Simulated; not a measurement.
# RbZn, PBE: a self-consistent calculation at fixed positions

Program: an electronic-structure code (development build), plane waves with its own PAW datasets. The cell is a known structure type with other elements put in, then strained and with its atoms displaced. It was generated, and needn't be a real material.

## Input

Lengths are in Å, energies in eV and positions fractional. Keys for the starting density, mixing and convergence are left out.

```yaml
crystal:
  lattice:
    - [0.06532, 3.211487, 3.16533]
    - [3.397181, -0.000552, 3.231201]
    - [3.405299, 3.285476, -0.008669]
  atoms:
    - { symbol: Rb, position: [0.012174, 0.013714, 0.010651] }
    - { symbol: Zn, position: [0.446597, 0.563884, 0.563878] }
kpoints:
  mp_grid: { grid: [5, 5, 5], shift: [0.0, 0.0, 0.5] }
magnetization:
  spin_polarized: false
scf:
  occupations: { method: fermi_dirac }
  lower_state_search: "off"
hamiltonian:
  pseudopotentials: { kind: paw }
  xc: pbe
basis:
  ecutwfc: 420
```

## Result

- Free energy: -6585.3460 eV per cell, -3292.6730 eV per atom (its zero depends on the PAW datasets)
- Energy extrapolated to zero smearing: -6585.3210 eV per cell
- Valence electrons: 21
- k-points at the start of the run: 63
- Spin: not polarised

Electrons near each atom are the smooth valence density's integral over a sphere (radii in Å: Rb 1.40, Zn 1.40). The spheres may overlap, only waves up to 11 Å⁻¹ are summed, and the values aren't ionic charges.

| Atom | Electrons |
|---|---|
| Rb 1 | 7.52 |
| Zn 2 | 10.98 |

Long-wave Fourier components of the smooth valence density, as its integral over the cell times exp(-iG·r), in electrons:

| h k l | d, Å | Re | Im |
|---|---|---|---|
| 0 0 1 | 3.812 | -3.39 | 3.34 |
| 0 1 0 | 3.801 | -3.40 | 3.23 |
| 1 1 1 | 3.796 | -3.26 | 3.04 |
| 1 0 0 | 3.698 | -3.62 | -3.47 |
| 0 1 1 | 3.368 | 10.9 | -7.17 |
| 1 0 1 | 3.248 | 13.3 | -1.23 |
| 1 1 0 | 3.202 | 13.1 | -1.30 |
| 1 1 2 | 2.364 | 7.39 | -6.37 |
| 1 2 1 | 2.341 | 7.28 | -6.37 |
| 1 -1 0 | 2.312 | 7.98 | 4.83 |
| 0 1 -1 | 2.307 | 9.82 | -0.05 |
| 1 0 -1 | 2.300 | 7.93 | 4.76 |
| 2 1 1 | 2.254 | 9.38 | -1.69 |
| 1 2 2 | 2.033 | -0.11 | 5.46 |

This state isn't known to be the ground state.
